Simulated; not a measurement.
# NaBiCs2Cl6, r2SCAN: a self-consistent calculation at fixed positions

Program: an electronic-structure code (development build), plane waves with its own PAW datasets. The cell is a known structure type with other elements put in, at an estimated volume, with no exact symmetry. It was generated, and needn't be a real material.

## Input

Lengths are in Å, energies in eV and positions fractional. Keys for the starting density, mixing and convergence are left out.

```yaml
crystal:
  lattice:
    - [-0.02899892, 5.55150841, 5.57760069]
    - [5.54947084, -0.00483735, 5.55343912]
    - [5.53286675, 5.51074276, 0.01176673]
  atoms:
    - { symbol: Na, position: [0.979878, 0.013413, 0.991197] }
    - { symbol: Bi, position: [0.486213, 0.51794, 0.498086] }
    - { symbol: Cs, position: [0.223702, 0.25434, 0.267613] }
    - { symbol: Cs, position: [0.757552, 0.744206, 0.749182] }
    - { symbol: Cl, position: [0.733651, 0.240894, 0.26845] }
    - { symbol: Cl, position: [0.266343, 0.745752, 0.243224] }
    - { symbol: Cl, position: [0.262391, 0.741247, 0.742227] }
    - { symbol: Cl, position: [0.723355, 0.261362, 0.741059] }
    - { symbol: Cl, position: [0.235836, 0.261588, 0.760274] }
    - { symbol: Cl, position: [0.750729, 0.720091, 0.301774] }
kpoints:
  mp_grid: { grid: [3, 3, 3], shift: [0.0, 0.5, 0.5] }
magnetization:
  spin_polarized: false
scf:
  occupations: { method: methfessel_paxton, width: 0.1476 }
  lower_state_search: "off"
hamiltonian:
  pseudopotentials: { kind: paw }
  xc: r2scan
basis:
  ecutwfc: 500
```

## Result

- Free energy: -31791.1010 eV per cell, -3179.1101 eV per atom (its zero depends on the PAW datasets)
- Energy extrapolated to zero smearing: -31791.1010 eV per cell
- Valence electrons: 84
- k-points at the start of the run: 14
- Spin: not polarised

Electrons near each atom are the smooth valence density's integral over a sphere (radii in Å: Na 1.40, Bi 1.40, Cs 1.40, Cl 1.28). The spheres may overlap, only waves up to 11 Å⁻¹ are summed, and the values aren't ionic charges.

| Atom | Electrons |
|---|---|
| Na 1 | 8.19 |
| Bi 2 | 12.57 |
| Cs 3 | 6.66 |
| Cs 4 | 6.67 |
| Cl 5 | 6.21 |
| Cl 6 | 6.22 |
| Cl 7 | 6.23 |
| Cl 8 | 6.23 |
| Cl 9 | 6.21 |
| Cl 10 | 6.23 |

Long-wave Fourier components of the smooth valence density, as the integral over the cell of the density times exp(-iG·r), in electrons:

| h k l | d, Å | Re | Im |
|---|---|---|---|
| 1 0 0 | 6.444 | -5.14 | 0.01 |
| 0 1 0 | 6.407 | -6.90 | 0.49 |
| 1 1 1 | 6.399 | -5.04 | 0.73 |
| 0 0 1 | 6.381 | -7.78 | 0.69 |
| 1 1 0 | 5.559 | 19.0 | -1.01 |
| 0 1 1 | 5.556 | 18.9 | -2.38 |
| 1 0 1 | 5.533 | 18.6 | -0.44 |
| 1 -1 0 | 3.937 | 16.2 | 3.74 |
| 2 1 1 | 3.935 | 16.5 | 3.06 |
| 1 0 -1 | 3.934 | 16.7 | -0.59 |
| 1 2 1 | 3.925 | 16.5 | -1.18 |
| 0 1 -1 | 3.909 | 16.9 | -2.49 |
| 1 1 2 | 3.905 | 16.0 | -3.01 |
| 2 1 0 | 3.361 | -6.13 | 0.34 |

This state isn't known to be the ground state.
